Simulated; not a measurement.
# KAg2PS3, r2SCAN: a self-consistent calculation at fixed positions

Program: an electronic-structure code (development build), plane waves with its own PAW datasets. The cell is a crystal's, with a point defect. It was generated, and needn't be a real material.

## Input

Lengths are in Å, energies in eV and positions fractional. Keys for the starting density, mixing and convergence are left out.

```yaml
crystal:
  lattice:
    - [-3.411063, 3.37141, 4.186992]
    - [3.369116, -3.327973, 4.117518]
    - [3.452023, 3.368933, -4.151648]
  atoms:
    - { symbol: K, position: [0.501584, 0.494784, 0.996442] }
    - { symbol: Ag, position: [0.755293, 0.252436, 0.492939] }
    - { symbol: Ag, position: [0.241039, 0.753163, 0.492396] }
    - { symbol: P, position: [0.008869, 0.006757, 0.998153] }
    - { symbol: S, position: [0.323049, 0.32177, 0.364634] }
    - { symbol: S, position: [0.673852, 0.045591, 0.997283] }
    - { symbol: S, position: [0.962301, 0.955881, 0.634262] }
kpoints:
  mp_grid: { grid: [4, 4, 4], shift: [0.0, 0.0, 0.5] }
magnetization:
  spin_polarized: false
scf:
  occupations: { method: methfessel_paxton, width: 0.0659 }
  lower_state_search: "off"
hamiltonian:
  pseudopotentials: { kind: paw }
  xc: r2scan
total_charge: 1
basis:
  ecutwfc: 500
```

## Result

- Free energy: -20234.4227 eV per cell, -2890.6318 eV per atom (its zero depends on the PAW datasets)
- Energy extrapolated to zero smearing: -20234.4230 eV per cell
- Valence electrons: 69
- k-points at the start of the run: 32
- Spin: not polarised

Electrons near each atom are the smooth valence density's integral over a sphere (radii in Å: K 1.40, Ag 1.40, P 1.39, S 1.32). The spheres may overlap, only waves up to 11 Å⁻¹ are summed, and the values aren't ionic charges.

| Atom | Electrons |
|---|---|
| K 1 | 7.79 |
| Ag 2 | 17.82 |
| Ag 3 | 17.82 |
| P 4 | 4.82 |
| S 5 | 5.33 |
| S 6 | 5.25 |
| S 7 | 5.35 |

Long-wave Fourier components of the smooth valence density, as its integral over the cell times exp(-iG·r), in electrons:

| h k l | d, Å | Re | Im |
|---|---|---|---|
| 1 0 -1 | 5.297 | -4.91 | 1.32 |
| 1 0 0 | 5.260 | -1.96 | 0.95 |
| 0 1 0 | 5.245 | 3.26 | -4.59 |
| 0 1 -1 | 5.206 | 3.02 | -4.55 |
| 0 0 1 | 4.823 | -23.3 | -1.23 |
| 1 -1 0 | 4.765 | -16.1 | 1.68 |
| 1 1 -1 | 4.152 | -23.2 | -2.50 |
| 1 -1 -1 | 3.410 | 28.7 | 1.49 |
| 1 -1 1 | 3.370 | 28.5 | 4.16 |
| 2 0 -1 | 3.153 | 30.3 | -8.82 |
| 1 1 0 | 3.147 | 33.2 | 6.18 |
| 1 1 -2 | 3.146 | 33.2 | 3.61 |
| 0 2 -1 | 3.108 | 34.0 | -8.76 |
| 1 0 -2 | 2.873 | -6.10 | 5.87 |

This state isn't known to be the ground state.
